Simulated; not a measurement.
# Li2B2H8, BLYP: a self-consistent calculation at fixed positions

Program: an electronic-structure code (development build), plane waves with its own PAW datasets. The cell is strained, with displaced atoms. It was generated, and needn't be a real material.

## Input

Lengths are in Å, energies in eV and positions fractional. Keys for the starting density, mixing and convergence are left out.

```yaml
crystal:
  lattice:
    - [2.412357, 3.645013, -0.019886]
    - [-2.048976, 3.435214, 0.073376]
    - [-0.151816, 0.050272, 6.910672]
  atoms:
    - { symbol: Li, position: [0.347474, 0.320981, 0.010547] }
    - { symbol: Li, position: [0.665457, 0.691076, 0.505217] }
    - { symbol: B, position: [0.333951, 0.324331, 0.5754] }
    - { symbol: B, position: [0.654709, 0.679759, 0.08267] }
    - { symbol: H, position: [0.319376, 0.361683, 0.403043] }
    - { symbol: H, position: [0.65157, 0.680602, 0.9082] }
    - { symbol: H, position: [0.212298, 0.199027, 0.616226] }
    - { symbol: H, position: [0.788643, 0.401833, 0.115336] }
    - { symbol: H, position: [0.596514, 0.189971, 0.63117] }
    - { symbol: H, position: [0.778307, 0.813216, 0.120076] }
    - { symbol: H, position: [0.205839, 0.609494, 0.628046] }
    - { symbol: H, position: [0.377803, 0.807434, 0.135294] }
kpoints:
  mp_grid: { grid: [5, 5, 3], shift: [0.0, 0.0, 0.5] }
magnetization:
  spin_polarized: false
scf:
  occupations: { method: fermi_dirac, width: 0.0413 }
  lower_state_search: "off"
hamiltonian:
  pseudopotentials: { kind: paw }
  xc: blyp
basis:
  ecutwfc: 420
```

## Result

- Free energy: -850.1979 eV per cell, -70.8498 eV per atom (its zero depends on the PAW datasets)
- Energy extrapolated to zero smearing: -850.1979 eV per cell
- Valence electrons: 20
- k-points at the start of the run: 38
- Spin: not polarised

Electrons near each atom are the smooth valence density's integral over a sphere (radii in Å: Li 1.40, B 1.15, H 0.66). The spheres may overlap, only waves up to 11 Å⁻¹ are summed, and the values aren't ionic charges.

| Atom | Electrons |
|---|---|
| Li 1 | 2.40 |
| Li 2 | 2.37 |
| B 3 | 4.31 |
| B 4 | 4.29 |
| H 5 | 0.80 |
| H 6 | 0.79 |
| H 7 | 1.06 |
| H 8 | 0.95 |
| H 9 | 0.88 |
| H 10 | 1.02 |
| H 11 | 0.87 |
| H 12 | 0.83 |

Long-wave Fourier components of the smooth valence density, as its integral over the cell times exp(-iG·r), in electrons:

| h k l | d, Å | Re | Im |
|---|---|---|---|
| 0 0 1 | 6.905 | -0.04 | -0.19 |
| 1 0 0 | 3.938 | -5.80 | -0.16 |
| 0 1 0 | 3.602 | -4.14 | 0.21 |
| 1 1 0 | 3.527 | -5.05 | 0.20 |
| 1 0 -1 | 3.464 | -2.25 | 2.24 |
| 0 0 2 | 3.453 | 6.42 | -6.77 |
| 1 0 1 | 3.379 | 1.58 | 2.33 |
| 0 1 1 | 3.254 | 1.96 | 1.87 |
| 1 1 1 | 3.164 | -1.50 | -1.97 |
| 0 1 -1 | 3.136 | -1.84 | 1.53 |
| 1 1 -1 | 3.119 | 2.20 | -1.80 |
| 1 0 -2 | 2.634 | -2.64 | -1.02 |
| 1 0 2 | 2.559 | -2.69 | 1.13 |
| 0 1 2 | 2.550 | -2.25 | 0.43 |

This state isn't known to be the ground state.
